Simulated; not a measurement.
# Br4Ag2I2Pd, revPBE: a self-consistent calculation at fixed positions

Program: an electronic-structure code (development build), plane waves with its own PAW datasets. The cell is a known structure type with other elements put in, at an estimated volume. It was generated, and needn't be a real material.

## Input

Lengths are in Å, energies in eV and positions fractional. Keys for the starting density, mixing and convergence are left out.

```yaml
crystal:
  lattice:
    - [-3.98732401, 3.98732401, 4.27796147]
    - [3.98732401, -3.98732401, 4.27796147]
    - [3.98732401, 3.98732401, -4.27796147]
  atoms:
    - { symbol: Br, position: [0.2043, 0.2043, 0.4086] }
    - { symbol: Br, position: [0.2043, 0.7957, 0.0] }
    - { symbol: Br, position: [0.7957, 0.7957, 0.5914] }
    - { symbol: Br, position: [0.7957, 0.2043, 0.0] }
    - { symbol: Ag, position: [0.25, 0.75, 0.5] }
    - { symbol: Ag, position: [0.75, 0.25, 0.5] }
    - { symbol: I, position: [0.3473, 0.3473, 0.0] }
    - { symbol: I, position: [0.6527, 0.6527, 0.0] }
    - { symbol: Pd, position: [0.0, 0.0, 0.0] }
kpoints:
  mp_grid: { grid: [3, 3, 3], shift: [0.0, 0.0, 0.0] }
magnetization:
  spin_polarized: false
scf:
  occupations: { method: cold, width: 0.2825 }
  lower_state_search: "off"
hamiltonian:
  pseudopotentials: { kind: paw }
  xc: revpbe
basis:
  ecutwfc: 420
```

## Result

- Free energy: -48359.4302 eV per cell, -5373.2700 eV per atom (its zero depends on the PAW datasets)
- Energy extrapolated to zero smearing: -48359.4609 eV per cell
- Valence electrons: 118
- k-points at the start of the run: 6
- Spin: not polarised

Electrons near each atom are the smooth valence density's integral over a sphere (radii in Å: Br 1.40, Ag 1.40, I 1.40, Pd 1.40). The spheres may overlap, only waves up to 11 Å⁻¹ are summed, and the values aren't ionic charges.

| Atom | Electrons |
|---|---|
| Br 1 | 6.17 |
| Br 2 | 6.17 |
| Br 3 | 6.17 |
| Br 4 | 6.17 |
| Ag 5 | 17.64 |
| Ag 6 | 17.64 |
| I 7 | 15.11 |
| I 8 | 15.11 |
| Pd 9 | 17.80 |

Long-wave Fourier components of the smooth valence density, as its integral over the cell times exp(-iG·r), in electrons:

| h k l | d, Å | Re | Im |
|---|---|---|---|
| 0 1 0 | 5.834 | 5.43 | 0.00 |
| 0 1 -1 | 5.834 | 5.43 | 0.00 |
| 1 0 0 | 5.834 | 5.43 | 0.00 |
| 1 0 -1 | 5.834 | 5.43 | 0.00 |
| 0 0 1 | 5.639 | 12.9 | 0.00 |
| 1 -1 0 | 5.639 | 12.9 | 0.00 |
| 1 1 -1 | 4.278 | -7.00 | 0.00 |
| 1 -1 1 | 3.987 | 53.6 | 0.00 |
| 1 -1 -1 | 3.987 | 53.6 | 0.00 |
| 0 2 -1 | 3.408 | 33.4 | 0.00 |
| 1 1 0 | 3.408 | 33.4 | 0.00 |
| 1 1 -2 | 3.408 | 33.4 | 0.00 |
| 2 0 -1 | 3.408 | 33.4 | 0.00 |
| 2 -1 -1 | 3.292 | -3.28 | 0.00 |

This state isn't known to be the ground state.
